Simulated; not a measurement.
# NiCeC2, PBE: a self-consistent calculation at fixed positions

Program: an electronic-structure code (development build), plane waves with its own PAW datasets. The cell is a known structure type with other elements put in, at an estimated volume. It was generated, and needn't be a real material.

## Input

Lengths are in Å, energies in eV and positions fractional. Keys for the starting density, mixing and convergence are left out.

```yaml
crystal:
  lattice:
    - [-3.681601, 0.0, 0.0]
    - [0.0, -2.339329, 3.13614]
    - [0.0, 2.339329, 3.13614]
  atoms:
    - { symbol: Ni, position: [0.5, 0.612, 0.612] }
    - { symbol: Ce, position: [0.0, 0.0, 0.0] }
    - { symbol: C, position: [0.5, 0.149, 0.455] }
    - { symbol: C, position: [0.5, 0.455, 0.149] }
kpoints:
  mp_grid: { grid: [5, 5, 5], shift: [0.5, 0.0, 0.0] }
magnetization:
  spin_polarized: false
scf:
  occupations: { method: cold, width: 0.0623 }
  lower_state_search: "off"
hamiltonian:
  pseudopotentials: { kind: paw }
  xc: pbe
basis:
  ecutwfc: 420
```

## Result

- Free energy: -12917.9511 eV per cell, -3229.4878 eV per atom (its zero depends on the PAW datasets)
- Energy extrapolated to zero smearing: -12917.9495 eV per cell
- Valence electrons: 38
- k-points at the start of the run: 27
- Spin: not polarised

Electrons near each atom are the smooth valence density's integral over a sphere (radii in Å: Ni 1.38, Ce 1.40, C 1.06). The spheres may overlap, only waves up to 11 Å⁻¹ are summed, and the values aren't ionic charges.

| Atom | Electrons |
|---|---|
| Ni 1 | 18.16 |
| Ce 2 | 9.38 |
| C 3 | 4.05 |
| C 4 | 4.05 |

Long-wave Fourier components of the smooth valence density, as its integral over the cell times exp(-iG·r), in electrons:

| h k l | d, Å | Re | Im |
|---|---|---|---|
| 0 0 1 | 3.750 | -6.12 | 6.61 |
| 0 1 0 | 3.750 | -6.12 | 6.61 |
| 1 0 0 | 3.682 | -14.2 | 0.00 |
| 0 1 1 | 3.136 | 3.18 | -10.8 |
| 1 0 1 | 2.627 | 13.9 | -6.06 |
| 1 0 -1 | 2.627 | 13.9 | 6.06 |
| 1 1 0 | 2.627 | 13.9 | -6.06 |
| 1 -1 0 | 2.627 | 13.9 | 6.06 |
| 1 1 1 | 2.387 | 3.55 | 9.66 |
| 1 -1 -1 | 2.387 | 3.55 | -9.66 |
| 0 1 -1 | 2.339 | 13.1 | 0.00 |
| 1 1 -1 | 1.974 | -8.05 | 0.00 |
| 1 -1 1 | 1.974 | -8.05 | 0.00 |
| 0 1 2 | 1.909 | 7.31 | 9.30 |

This state isn't known to be the ground state.
